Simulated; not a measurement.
# Er2Br2O4H4, r2SCAN: a self-consistent calculation at fixed positions

Program: an electronic-structure code (development build), plane waves with its own PAW datasets. The cell is a crystal's, with a point defect. It was generated, and needn't be a real material.

## Input

Lengths are in Å, energies in eV and positions fractional. Keys for the starting density, mixing and convergence are left out.

```yaml
crystal:
  lattice:
    - [6.444055, -0.015339, -0.000106]
    - [-0.008872, 3.719515, 0.008533]
    - [-1.916551, 0.019589, 6.552741]
  atoms:
    - { symbol: Er, position: [0.280323, 0.244474, 0.110764] }
    - { symbol: Er, position: [0.694529, 0.74242, 0.881903] }
    - { symbol: Br, position: [0.246464, 0.727981, 0.436649] }
    - { symbol: Br, position: [0.772911, 0.257659, 0.57702] }
    - { symbol: O, position: [0.124654, 0.753444, 0.919745] }
    - { symbol: O, position: [0.897565, 0.269861, 0.089344] }
    - { symbol: H, position: [0.115514, 0.751199, 0.763979] }
    - { symbol: H, position: [0.844676, 0.222164, 0.224673] }
    - { symbol: H, position: [0.561655, 0.757322, 0.164521] }
    - { symbol: O, position: [0.460931, 0.228827, 0.837268] }
    - { symbol: O, position: [0.664128, 0.739015, 0.316019] }
    - { symbol: H, position: [0.344112, 0.266199, 0.697089] }
kpoints:
  mp_grid: { grid: [3, 5, 3], shift: [0.5, 0.5, 0.0] }
magnetization:
  spin_polarized: false
scf:
  occupations: { method: fermi_dirac }
  lower_state_search: standard
hamiltonian:
  pseudopotentials: { kind: paw }
  xc: r2scan
total_charge: 1
basis:
  ecutwfc: 500
```

## Result

- Free energy: -32132.0750 eV per cell, -2677.6729 eV per atom (its zero depends on the PAW datasets)
- Energy extrapolated to zero smearing: -32131.6503 eV per cell
- Valence electrons: 85
- k-points at the start of the run: 23
- Spin: not polarised

Electrons near each atom are the smooth valence density's integral over a sphere (radii in Å: Er 1.40, Br 1.40, O 0.95, H 0.66). The spheres may overlap, only waves up to 11 Å⁻¹ are summed, and the values aren't ionic charges.

| Atom | Electrons |
|---|---|
| Er 1 | 19.72 |
| Er 2 | 19.71 |
| Br 3 | 6.03 |
| Br 4 | 5.93 |
| O 5 | 5.77 |
| O 6 | 5.72 |
| H 7 | 0.85 |
| H 8 | 0.78 |
| H 9 | 0.90 |
| O 10 | 5.79 |
| O 11 | 5.55 |
| H 12 | 0.85 |

Long-wave Fourier components of the smooth valence density, as its integral over the cell times exp(-iG·r), in electrons:

| h k l | d, Å | Re | Im |
|---|---|---|---|
| 0 0 1 | 6.553 | 29.7 | 0.57 |
| 1 0 0 | 6.185 | -9.17 | 1.73 |
| 1 0 -1 | 5.302 | 14.2 | 0.30 |
| 1 0 1 | 3.975 | -16.7 | -7.09 |
| 0 1 0 | 3.720 | -1.05 | 0.04 |
| 1 0 -2 | 3.304 | 26.6 | 4.03 |
| 0 0 2 | 3.276 | 5.68 | 6.48 |
| 0 1 1 | 3.241 | -13.1 | -4.01 |
| 0 1 -1 | 3.228 | 14.1 | -4.67 |
| 1 -1 0 | 3.192 | 20.6 | -0.60 |
| 1 1 0 | 3.183 | -22.0 | -2.63 |
| 2 0 -1 | 3.160 | -18.2 | -6.77 |
| 2 0 0 | 3.092 | -27.4 | -5.11 |
| 1 -1 -1 | 3.054 | 14.0 | -0.16 |

This state isn't known to be the ground state.
